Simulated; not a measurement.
# La3In, HSE06: a self-consistent calculation at fixed positions

Program: an electronic-structure code (development build), plane waves with its own PAW datasets. The cell is strained, with displaced atoms. It was generated, and needn't be a real material.

## Input

Lengths are in Å, energies in eV and positions fractional. Keys for the starting density, mixing and convergence are left out.

```yaml
crystal:
  lattice:
    - [5.026505, -0.003033, -0.001547]
    - [-0.003033, 5.023433, -0.001805]
    - [-0.001547, -0.001805, 5.021873]
  atoms:
    - { symbol: La, position: [0.974047, 0.491783, 0.513364] }
    - { symbol: La, position: [0.506712, 0.998256, 0.496806] }
    - { symbol: La, position: [0.492944, 0.498458, 0.004705] }
    - { symbol: In, position: [0.011169, 0.992202, 0.990633] }
kpoints:
  mp_grid: { grid: [2, 2, 2], shift: [0, 0, 0] }
magnetization:
  spin_polarized: false
scf:
  occupations: { method: gaussian, width: 0.2634 }
hamiltonian:
  pseudopotentials: { kind: paw }
  xc: hse06
basis:
  ecutwfc: 420
```

## Result

The hybrid ran on the mesh above. Its free energy and density were then corrected to a 4×4×4 mesh, by adding the change that a PBE run showed between the two meshes.

- Free energy: -24366.6110 eV per cell, -6091.6528 eV per atom (its zero depends on the PAW datasets)
- Valence electrons: 46
- k-points at the start of the run: 8
- Spin: not polarised

Electrons near each atom are the smooth valence density's integral over a sphere (radii in Å: La 1.40, In 1.40). The spheres may overlap, only waves up to 11 Å⁻¹ are summed, and the values aren't ionic charges.

| Atom | Electrons |
|---|---|
| La 1 | 8.27 |
| La 2 | 8.27 |
| La 3 | 8.27 |
| In 4 | 11.50 |

Long-wave Fourier components of the smooth valence density, as its integral over the cell times exp(-iG·r), in electrons:

| h k l | d, Å | Re | Im |
|---|---|---|---|
| 1 0 0 | 5.027 | 3.08 | 0.43 |
| 0 1 0 | 5.023 | 3.19 | 0.15 |
| 0 0 1 | 5.022 | 3.21 | 0.88 |
| 1 -1 0 | 3.555 | 3.61 | -1.15 |
| 1 0 -1 | 3.554 | 3.74 | -3.04 |
| 0 1 -1 | 3.553 | 3.61 | 0.44 |
| 1 0 1 | 3.551 | 3.66 | -0.68 |
| 1 1 0 | 3.551 | 3.75 | -0.82 |
| 0 1 1 | 3.550 | 3.60 | 0.72 |
| 1 -1 1 | 2.902 | 18.3 | -0.44 |
| 1 -1 -1 | 2.902 | 18.2 | -0.61 |
| 1 1 -1 | 2.901 | 18.1 | 0.61 |
| 1 1 1 | 2.898 | 18.3 | 0.80 |
| 2 0 0 | 2.513 | 14.3 | -0.01 |

This state isn't known to be the ground state.
